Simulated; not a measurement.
# Te6Cr2Ge2, a composed functional: a self-consistent calculation at fixed positions

Program: an electronic-structure code (development build), plane waves with its own PAW datasets. The cell is strained, with displaced atoms. It was generated, and needn't be a real material.

## Input

Lengths are in Å, energies in eV and positions fractional. Keys for the starting density, mixing and convergence are left out.

```yaml
crystal:
  lattice:
    - [6.781046, -0.013969, 0.105619]
    - [-3.40262, 5.812572, -0.037552]
    - [-3.288849, 1.959813, 6.921133]
  atoms:
    - { symbol: Te, position: [0.924222, 0.747623, 0.772294] }
    - { symbol: Te, position: [0.300987, 0.465385, 0.788034] }
    - { symbol: Te, position: [0.542883, 0.063231, 0.813637] }
    - { symbol: Te, position: [0.098915, 0.339714, 0.261961] }
    - { symbol: Te, position: [0.728037, 0.536477, 0.276233] }
    - { symbol: Te, position: [0.474051, 0.925403, 0.234322] }
    - { symbol: Cr, position: [0.328967, 0.713543, 0.977955] }
    - { symbol: Cr, position: [0.652516, 0.356243, 0.97293] }
    - { symbol: Ge, position: [0.084934, 0.959449, 0.176318] }
    - { symbol: Ge, position: [0.964405, 0.065388, 0.855732] }
kpoints:
  mp_grid: { grid: [2, 2, 2], shift: [0, 0, 0] }
magnetization:
  spin_polarized: false
scf:
  occupations: { method: cold, width: 0.0499 }
hamiltonian:
  pseudopotentials: { kind: paw }
  xc:
    exchange: pbe
    correlation: pbe
    exx: { coeff: 0.121, omega: 0.201 }
basis:
  ecutwfc: 420
```

## Result

The hybrid ran on the mesh above. Its free energy and density were then corrected to a 3×3×3 mesh, by adding the change that a PBE run showed between the two meshes.

- Free energy: -57232.9030 eV per cell, -5723.2903 eV per atom (its zero depends on the PAW datasets)
- Valence electrons: 152
- k-points at the start of the run: 8
- Spin: not polarised

Electrons near each atom are the smooth valence density's integral over a sphere (radii in Å: Te 1.40, Cr 1.40, Ge 1.40). The spheres may overlap, only waves up to 11 Å⁻¹ are summed, and the values aren't ionic charges.

| Atom | Electrons |
|---|---|
| Te 1 | 14.29 |
| Te 2 | 14.26 |
| Te 3 | 14.43 |
| Te 4 | 13.98 |
| Te 5 | 14.01 |
| Te 6 | 14.17 |
| Cr 7 | 13.79 |
| Cr 8 | 13.45 |
| Ge 9 | 13.02 |
| Ge 10 | 13.37 |

Long-wave Fourier components of the smooth valence density, as the integral over the cell of the density times exp(-iG·r), in electrons:

| h k l | d, Å | Re | Im |
|---|---|---|---|
| 0 0 1 | 6.966 | 47.9 | 1.19 |
| 1 0 0 | 5.670 | 0.26 | -3.98 |
| 1 -1 -1 | 5.612 | -2.06 | -6.79 |
| 0 1 0 | 5.586 | 3.52 | 3.63 |
| 1 -1 0 | 5.168 | -1.65 | -2.29 |
| 0 1 1 | 5.086 | 6.08 | 3.81 |
| 1 0 -1 | 5.038 | -4.78 | -2.27 |
| 1 0 1 | 3.953 | -7.63 | -5.81 |
| 0 1 -1 | 3.873 | 7.41 | -1.76 |
| 1 -1 -2 | 3.856 | -4.28 | -0.78 |
| 0 0 2 | 3.483 | -46.4 | 26.3 |
| 1 -1 1 | 3.443 | -10.8 | 3.36 |
| 0 1 2 | 3.401 | 0.59 | -7.06 |
| 2 -1 -1 | 3.389 | 19.6 | -2.55 |

This state isn't known to be the ground state. Spin polarisation was switched off, and a magnetic state may lie much lower.
